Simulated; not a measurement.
# Sn2Ti2Pt2, PBE with spin-orbit coupling: a self-consistent calculation at fixed positions

Program: an electronic-structure code (development build), plane waves with its own PAW datasets. The cell is strained, with displaced atoms. It was generated, and needn't be a real material.

## Input

Lengths are in Å, energies in eV and positions fractional. Keys for the starting density, mixing and convergence are left out.

```yaml
crystal:
  lattice:
    - [-3.109657, 0.018004, 3.081564]
    - [3.09112, 0.00308, 3.063027]
    - [-0.014924, 6.152986, 0.021084]
  atoms:
    - { symbol: Sn, position: [0.014609, 0.000592, 0.501149] }
    - { symbol: Sn, position: [0.512918, 0.489583, 0.903726] }
    - { symbol: Ti, position: [0.991592, 0.974788, 0.991627], spin: 1, spin_axis: [-0.00243, 0.99999, 0.00343] }
    - { symbol: Ti, position: [0.471357, 0.504701, 0.50027], spin: 1, spin_axis: [-0.00243, 0.99999, 0.00343] }
    - { symbol: Pt, position: [0.911462, 0.45892, 0.238744] }
    - { symbol: Pt, position: [0.493605, 0.070749, 0.745954] }
kpoints:
  mp_grid: { grid: [4, 4, 3], shift: [0.0, 0.5, 0.0] }
magnetization:
  noncollinear: true
  spin_orbit: true
scf:
  occupations: { method: gaussian, width: 0.2828 }
hamiltonian:
  pseudopotentials: { kind: paw_fr }
  xc: pbe
basis:
  ecutwfc: 420
```

## Result

- Free energy: -42167.1861 eV per cell, -7027.8644 eV per atom (its zero depends on the PAW datasets)
- Energy extrapolated to zero smearing: -42167.1626 eV per cell
- Valence electrons: 88
- k-points at the start of the run: 48
- Spin: spinor wavefunctions, with every site's spin moment under 0.01 μB

Electrons near each atom are the smooth valence density's integral over a sphere (radii in Å: Sn 1.40, Ti 1.40, Pt 1.40). The spheres may overlap, only waves up to 11 Å⁻¹ are summed, and the values aren't ionic charges.

| Atom | Electrons |
|---|---|
| Sn 1 | 12.50 |
| Sn 2 | 13.19 |
| Ti 3 | 10.83 |
| Ti 4 | 11.12 |
| Pt 5 | 17.14 |
| Pt 6 | 17.84 |

Long-wave Fourier components of the smooth valence density, as the integral over the cell of the density times exp(-iG·r), in electrons:

| h k l | d, Å | Re | Im |
|---|---|---|---|
| 0 0 1 | 6.153 | -1.42 | 7.47 |
| 1 0 0 | 4.378 | -2.03 | 5.63 |
| 0 1 0 | 4.351 | -1.02 | -8.69 |
| 1 0 1 | 3.581 | 7.10 | -24.1 |
| 0 1 1 | 3.555 | 0.73 | 18.9 |
| 1 0 -1 | 3.553 | -6.26 | 31.6 |
| 0 1 -1 | 3.550 | -4.28 | -17.9 |
| 1 -1 0 | 3.100 | 10.8 | -9.73 |
| 0 0 2 | 3.076 | 3.92 | 6.25 |
| 1 1 0 | 3.072 | 13.4 | -1.88 |
| 1 -1 1 | 2.774 | 0.68 | 3.04 |
| 1 -1 -1 | 2.763 | -4.24 | -7.80 |
| 1 1 1 | 2.756 | -12.9 | 2.80 |
| 1 1 -1 | 2.741 | 9.42 | -1.97 |

This state isn't known to be the ground state.
